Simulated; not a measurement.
# CeAl3, a composed functional: a self-consistent calculation at fixed positions

Program: an electronic-structure code (development build), plane waves with its own PAW datasets. The cell is a known structure type with other elements put in, at an estimated volume. It was generated, and needn't be a real material.

## Input

Lengths are in Å, energies in eV and positions fractional. Keys for the starting density, mixing and convergence are left out.

```yaml
crystal:
  lattice:
    - [4.130395, 0.0, 0.0]
    - [0.0, 4.130395, 0.0]
    - [0.0, 0.0, 4.130395]
  atoms:
    - { symbol: Ce, position: [0.0, 0.0, 0.0] }
    - { symbol: Al, position: [0.0, 0.5, 0.5] }
    - { symbol: Al, position: [0.5, 0.0, 0.5] }
    - { symbol: Al, position: [0.5, 0.5, 0.0] }
kpoints:
  mp_grid: { grid: [4, 4, 4], shift: [0.5, 0.5, 0.5] }
magnetization:
  spin_polarized: false
scf:
  occupations: { method: fermi_dirac, width: 0.1029 }
  lower_state_search: "off"
hamiltonian:
  pseudopotentials: { kind: paw }
  xc: { exchange: slater, correlation: none }
basis:
  ecutwfc: 420
```

## Result

- Free energy: -7702.7802 eV per cell, -1925.6950 eV per atom (its zero depends on the PAW datasets)
- Energy extrapolated to zero smearing: -7702.6946 eV per cell
- Valence electrons: 21
- k-points at the start of the run: 4
- Spin: not polarised

Electrons near each atom are the smooth valence density's integral over a sphere (radii in Å: Ce 1.40, Al 1.40). The spheres may overlap, only waves up to 11 Å⁻¹ are summed, and the values aren't ionic charges.

| Atom | Electrons |
|---|---|
| Ce 1 | 9.68 |
| Al 2 | 2.26 |
| Al 3 | 2.26 |
| Al 4 | 2.26 |

Long-wave Fourier components of the smooth valence density, as the integral over the cell of the density times exp(-iG·r), in electrons:

| h k l | d, Å | Re | Im |
|---|---|---|---|
| 0 0 1 | 4.130 | 5.80 | 0.00 |
| 0 1 0 | 4.130 | 5.80 | 0.00 |
| 1 0 0 | 4.130 | 5.80 | 0.00 |
| 0 1 1 | 2.921 | 3.78 | 0.00 |
| 0 1 -1 | 2.921 | 3.78 | 0.00 |
| 1 0 1 | 2.921 | 3.78 | 0.00 |
| 1 0 -1 | 2.921 | 3.78 | 0.00 |
| 1 1 0 | 2.921 | 3.78 | 0.00 |
| 1 -1 0 | 2.921 | 3.78 | 0.00 |
| 1 1 1 | 2.385 | 2.79 | 0.00 |
| 1 1 -1 | 2.385 | 2.79 | 0.00 |
| 1 -1 1 | 2.385 | 2.79 | 0.00 |
| 1 -1 -1 | 2.385 | 2.79 | 0.00 |
| 0 0 2 | 2.065 | 1.27 | 0.00 |

This state isn't known to be the ground state. Spin polarisation was switched off, and a magnetic state may lie much lower.
